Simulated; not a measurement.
# Cu6Sn8Li2, PBE: a self-consistent calculation at fixed positions

Program: an electronic-structure code (development build), plane waves with its own PAW datasets. The cell is a slab in vacuum. It was generated, and needn't be a real material.

## Input

Lengths are in Å, energies in eV and positions fractional. Keys for the starting density, mixing and convergence are left out.

```yaml
crystal:
  lattice:
    - [4.32936, 0.0, 0.0]
    - [-2.161664, 3.771266, 0.0]
    - [0.0, 0.0, 32.116063]
  atoms:
    - { symbol: Cu, position: [0.253902, 0.710703, 0.363025] }
    - { symbol: Cu, position: [0.668682, 0.38576, 0.069168] }
    - { symbol: Sn, position: [0.943013, 0.953319, 0.181113] }
    - { symbol: Sn, position: [0.976323, 0.048558, 0.488247] }
    - { symbol: Cu, position: [0.97309, 0.963288, 0.257658] }
    - { symbol: Cu, position: [0.052844, 0.060768, 0.572929] }
    - { symbol: Cu, position: [0.265343, 0.577442, 0.45812] }
    - { symbol: Cu, position: [0.742754, 0.278283, 0.136404] }
    - { symbol: Sn, position: [0.569995, 0.200679, 0.413217] }
    - { symbol: Sn, position: [0.279273, 0.682122, 0.096754] }
    - { symbol: Sn, position: [0.005083, 0.984219, 0.342028] }
    - { symbol: Sn, position: [0.897901, 0.871988, 0.024868] }
    - { symbol: Sn, position: [0.553784, 0.290557, 0.228791] }
    - { symbol: Sn, position: [0.295793, 0.659475, 0.55323] }
    - { symbol: Li, position: [0.353619, 0.68921, 0.277881] }
    - { symbol: Li, position: [0.747424, 0.398859, 0.60364] }
kpoints:
  mp_grid: { grid: [5, 5, 1], shift: [0.5, 0.5, 0.0] }
magnetization:
  spin_polarized: false
scf:
  occupations: { method: fermi_dirac }
  lower_state_search: "off"
hamiltonian:
  pseudopotentials: { kind: paw }
  xc: pbe
basis:
  ecutwfc: 420
```

## Result

- Free energy: -88348.7019 eV per cell, -5521.7939 eV per atom (its zero depends on the PAW datasets)
- Energy extrapolated to zero smearing: -88348.5781 eV per cell
- Valence electrons: 232
- k-points at the start of the run: 13
- Spin: not polarised

Electrons near each atom are the smooth valence density's integral over a sphere (radii in Å: Cu 1.40, Sn 1.40, Li 1.40). The spheres may overlap, only waves up to 11 Å⁻¹ are summed, and the values aren't ionic charges.

| Atom | Electrons |
|---|---|
| Cu 1 | 18.96 |
| Cu 2 | 18.87 |
| Sn 3 | 12.38 |
| Sn 4 | 12.33 |
| Cu 5 | 18.80 |
| Cu 6 | 18.68 |
| Cu 7 | 18.68 |
| Cu 8 | 18.75 |
| Sn 9 | 12.19 |
| Sn 10 | 12.33 |
| Sn 11 | 12.51 |
| Sn 12 | 12.16 |
| Sn 13 | 12.42 |
| Sn 14 | 12.36 |
| Li 15 | 2.81 |
| Li 16 | 2.61 |

Long-wave Fourier components of the smooth valence density, as its integral over the cell times exp(-iG·r), in electrons:

| h k l | d, Å | Re | Im |
|---|---|---|---|
| 0 0 1 | 32.116 | -35.5 | -105 |
| 0 0 2 | 16.058 | 34.5 | -32.7 |
| 0 0 3 | 10.705 | -22.1 | -19.4 |
| 0 0 4 | 8.029 | -7.13 | -31.1 |
| 0 0 5 | 6.423 | 5.34 | -3.04 |
| 0 0 6 | 5.353 | -32.4 | -17.7 |
| 0 0 7 | 4.588 | 1.08 | 2.74 |
| 0 0 8 | 4.014 | 0.78 | 29.3 |
| 0 1 0 | 3.771 | 21.1 | 1.29 |
| 1 0 0 | 3.756 | 32.6 | -5.27 |
| 1 -1 0 | 3.753 | 5.13 | -1.98 |
| 0 1 1 | 3.745 | -15.5 | -26.7 |
| 0 1 -1 | 3.745 | -13.0 | -2.73 |
| 1 0 1 | 3.731 | -5.19 | 47.6 |

This state isn't known to be the ground state.
